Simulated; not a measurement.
# Se3Al2, ωPBEh: a self-consistent calculation at fixed positions

Program: an electronic-structure code (development build), plane waves with its own PAW datasets. The system is an isolated atom, molecule or cluster in a periodic box.

## Input

Lengths are in Å, energies in eV and positions fractional. Keys for the starting density, mixing and convergence are left out.

```yaml
crystal:
  lattice:
    - [16.70404, 0.0, 0.0]
    - [0.0, 16.70404, 0.0]
    - [0.0, 0.0, 16.70404]
  atoms:
    - { symbol: Se, position: [0.5, 0.5, 0.5] }
    - { symbol: Al, position: [0.580994013, 0.594780228, 0.42736877] }
    - { symbol: Al, position: [0.580994013, 0.422452541, 0.589492051] }
    - { symbol: Se, position: [0.661988026, 0.344905081, 0.5] }
    - { symbol: Se, position: [0.503446554, 0.341458527, 0.678984101] }
kpoints:
  mp_grid: { grid: [1, 1, 1], shift: [0, 0, 0] }
magnetization:
  spin_polarized: false
scf:
  occupations: { method: fermi_dirac }
hamiltonian:
  pseudopotentials: { kind: paw }
  xc: wpbeh
basis:
  ecutwfc: 420
```

## Result

- Free energy: -17484.0638 eV per cell, -3496.8128 eV per atom (its zero depends on the PAW datasets)
- Valence electrons: 54
- k-points at the start of the run: 1
- Spin: not polarised

Electrons near each atom are the smooth valence density's integral over a sphere (radii in Å: Se 1.40, Al 1.40). The spheres may overlap, only waves up to 11 Å⁻¹ are summed, and the values aren't ionic charges.

| Atom | Electrons |
|---|---|
| Se 1 | 15.01 |
| Al 2 | 1.68 |
| Al 3 | 2.03 |
| Se 4 | 14.74 |
| Se 5 | 14.74 |

Long-wave Fourier components of the smooth valence density, as its integral over the cell times exp(-iG·r), in electrons:

| h k l | d, Å | Re | Im |
|---|---|---|---|
| 0 0 1 | 16.704 | -43.2 | 14.5 |
| 0 1 0 | 16.704 | -37.9 | -26.3 |
| 1 0 0 | 16.704 | -44.7 | 16.4 |
| 0 1 1 | 11.812 | 44.9 | 10.5 |
| 0 1 -1 | 11.812 | 18.7 | 26.3 |
| 1 0 1 | 11.812 | 34.0 | -29.8 |
| 1 0 -1 | 11.812 | 34.8 | -1.25 |
| 1 1 0 | 11.812 | 43.6 | 10.1 |
| 1 -1 0 | 11.812 | 21.3 | -29.4 |
| 1 1 1 | 9.644 | -49.9 | 5.69 |
| 1 1 -1 | 9.644 | -25.0 | -11.6 |
| 1 -1 1 | 9.644 | -2.88 | 28.1 |
| 1 -1 -1 | 9.644 | -28.7 | 14.3 |
| 0 0 2 | 8.352 | 23.3 | -12.0 |

This state isn't known to be the ground state.
